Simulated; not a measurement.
# Pt10Ce2, PBE: a self-consistent calculation at fixed positions

Program: an electronic-structure code (development build), plane waves with its own PAW datasets. The cell matches entry 1523961 of the Crystallography Open Database, at 1.001 times its volume per atom.

## Input

Lengths are in Å, energies in eV and positions fractional. Keys for the starting density, mixing and convergence are left out.

```yaml
crystal:
  lattice:
    - [2.68344346, 4.64786411, 0.0]
    - [8.05033037, -4.64786411, 0.0]
    - [0.0, 0.0, 4.38054013]
  atoms:
    - { symbol: Pt, position: [0.25, 0.25, 0.5] }
    - { symbol: Pt, position: [0.75, 0.75, 0.5] }
    - { symbol: Pt, position: [0.0, 0.5, 0.5] }
    - { symbol: Pt, position: [0.5, 0.0, 0.5] }
    - { symbol: Pt, position: [0.25, 0.75, 0.5] }
    - { symbol: Pt, position: [0.75, 0.25, 0.5] }
    - { symbol: Ce, position: [0.0, 0.0, 0.0], spin: 1.0 }
    - { symbol: Ce, position: [0.5, 0.5, 0.0], spin: 1.0 }
    - { symbol: Pt, position: [0.0, 0.3333, 0.0] }
    - { symbol: Pt, position: [0.5, 0.8333, 0.0] }
    - { symbol: Pt, position: [0.49995, 0.16665, 0.0] }
    - { symbol: Pt, position: [0.99995, 0.66665, 0.0] }
kpoints:
  mp_grid: { grid: [4, 2, 4], shift: [0.0, 0.0, 0.5] }
magnetization:
  spin_polarized: true
scf:
  occupations: { method: fermi_dirac }
hamiltonian:
  pseudopotentials: { kind: paw }
  xc: pbe
basis:
  ecutwfc: 420
```

## Result

- Free energy: -138390.0573 eV per cell, -11532.5048 eV per atom (its zero depends on the PAW datasets)
- Energy extrapolated to zero smearing: -138389.7690 eV per cell
- Valence electrons: 204
- k-points at the start of the run: 12
- Spin: collinear

Electrons near each atom are the smooth valence density's integral over a sphere (radii in Å: Pt 1.40, Ce 1.40). The spheres may overlap, only waves up to 11 Å⁻¹ are summed, and the values aren't ionic charges. The spin moments are the program's own, from other spheres that don't overlap.

| Atom | Electrons | Spin moment, μB |
|---|---|---|
| Pt 1 | 17.17 | -0.01 |
| Pt 2 | 17.17 | -0.01 |
| Pt 3 | 17.17 | -0.01 |
| Pt 4 | 17.17 | -0.01 |
| Pt 5 | 17.17 | -0.01 |
| Pt 6 | 17.17 | -0.01 |
| Ce 7 | 9.25 | 0.52 |
| Ce 8 | 9.25 | 0.52 |
| Pt 9 | 17.14 | -0.02 |
| Pt 10 | 17.14 | -0.02 |
| Pt 11 | 17.14 | -0.02 |
| Pt 12 | 17.14 | -0.02 |

Long-wave Fourier components of the smooth valence density, as its integral over the cell times exp(-iG·r), in electrons:

| h k l | d, Å | Re | Im |
|---|---|---|---|
| 1 -1 0 | 4.648 | -42.2 | 0.00 |
| 1 1 0 | 4.648 | -42.2 | -0.01 |
| 0 2 0 | 4.648 | -42.3 | -0.01 |
| 0 0 1 | 4.380 | -13.2 | 0.00 |
| 1 -1 1 | 3.188 | 9.98 | 0.00 |
| 1 -1 -1 | 3.188 | 9.98 | 0.00 |
| 1 1 1 | 3.188 | 9.97 | -0.01 |
| 1 1 -1 | 3.188 | 9.97 | -0.01 |
| 0 2 1 | 3.188 | 9.98 | -0.01 |
| 0 2 -1 | 3.188 | 9.98 | -0.01 |
| 2 0 0 | 2.683 | 26.2 | 0.01 |
| 1 -3 0 | 2.683 | 26.2 | -0.01 |
| 1 3 0 | 2.683 | 26.2 | 0.02 |
| 2 -2 0 | 2.324 | 37.1 | 0.00 |

This state isn't known to be the ground state. An open f shell has many self-consistent states, and a run often ends in a higher one.
